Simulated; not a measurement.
# MgTl2, PBE: a self-consistent calculation at fixed positions

Program: an electronic-structure code (development build), plane waves with its own PAW datasets. The cell is a known structure type with other elements put in, then strained and with its atoms displaced. It was generated, and needn't be a real material.

## Input

Lengths are in Å, energies in eV and positions fractional. Keys for the starting density, mixing and convergence are left out.

```yaml
crystal:
  lattice:
    - [3.898107, 0.048521, 0.002447]
    - [-1.907034, 3.20598, -0.01947]
    - [0.004042, -0.034807, 6.400514]
  atoms:
    - { symbol: Mg, position: [0.994363, 0.977367, 0.001199] }
    - { symbol: Tl, position: [0.334128, 0.673531, 0.763824] }
    - { symbol: Tl, position: [0.668464, 0.337151, 0.241549] }
kpoints:
  mp_grid: { grid: [5, 6, 3], shift: [0.0, 0.5, 0.5] }
magnetization:
  spin_polarized: false
scf:
  occupations: { method: fermi_dirac }
  lower_state_search: "off"
hamiltonian:
  pseudopotentials: { kind: paw }
  xc: pbe
basis:
  ecutwfc: 420
```

## Result

- Free energy: -24810.5805 eV per cell, -8270.1935 eV per atom (its zero depends on the PAW datasets)
- Energy extrapolated to zero smearing: -24810.5545 eV per cell
- Valence electrons: 36
- k-points at the start of the run: 45
- Spin: not polarised

Electrons near each atom are the smooth valence density's integral over a sphere (radii in Å: Mg 1.40, Tl 1.40). The spheres may overlap, only waves up to 11 Å⁻¹ are summed, and the values aren't ionic charges.

| Atom | Electrons |
|---|---|
| Mg 1 | 9.31 |
| Tl 2 | 11.36 |
| Tl 3 | 11.36 |

Long-wave Fourier components of the smooth valence density, as its integral over the cell times exp(-iG·r), in electrons:

| h k l | d, Å | Re | Im |
|---|---|---|---|
| 0 0 1 | 6.400 | 10.6 | -0.09 |
| 1 0 0 | 3.375 | -0.22 | 0.33 |
| 1 -1 0 | 3.300 | -0.40 | -0.99 |
| 0 1 0 | 3.229 | -0.05 | 1.29 |
| 0 0 2 | 3.200 | -7.30 | 0.38 |
| 1 0 -1 | 2.991 | -5.28 | 0.20 |
| 1 0 1 | 2.980 | 18.3 | -0.09 |
| 1 -1 1 | 2.941 | -5.07 | -0.91 |
| 1 -1 -1 | 2.925 | 17.9 | -0.23 |
| 0 1 -1 | 2.896 | 17.8 | 0.85 |
| 0 1 1 | 2.870 | -4.95 | 1.54 |
| 1 0 -2 | 2.328 | 9.84 | 0.41 |
| 1 0 2 | 2.317 | 12.3 | -0.13 |
| 1 -1 2 | 2.305 | 9.87 | -0.79 |

This state isn't known to be the ground state.
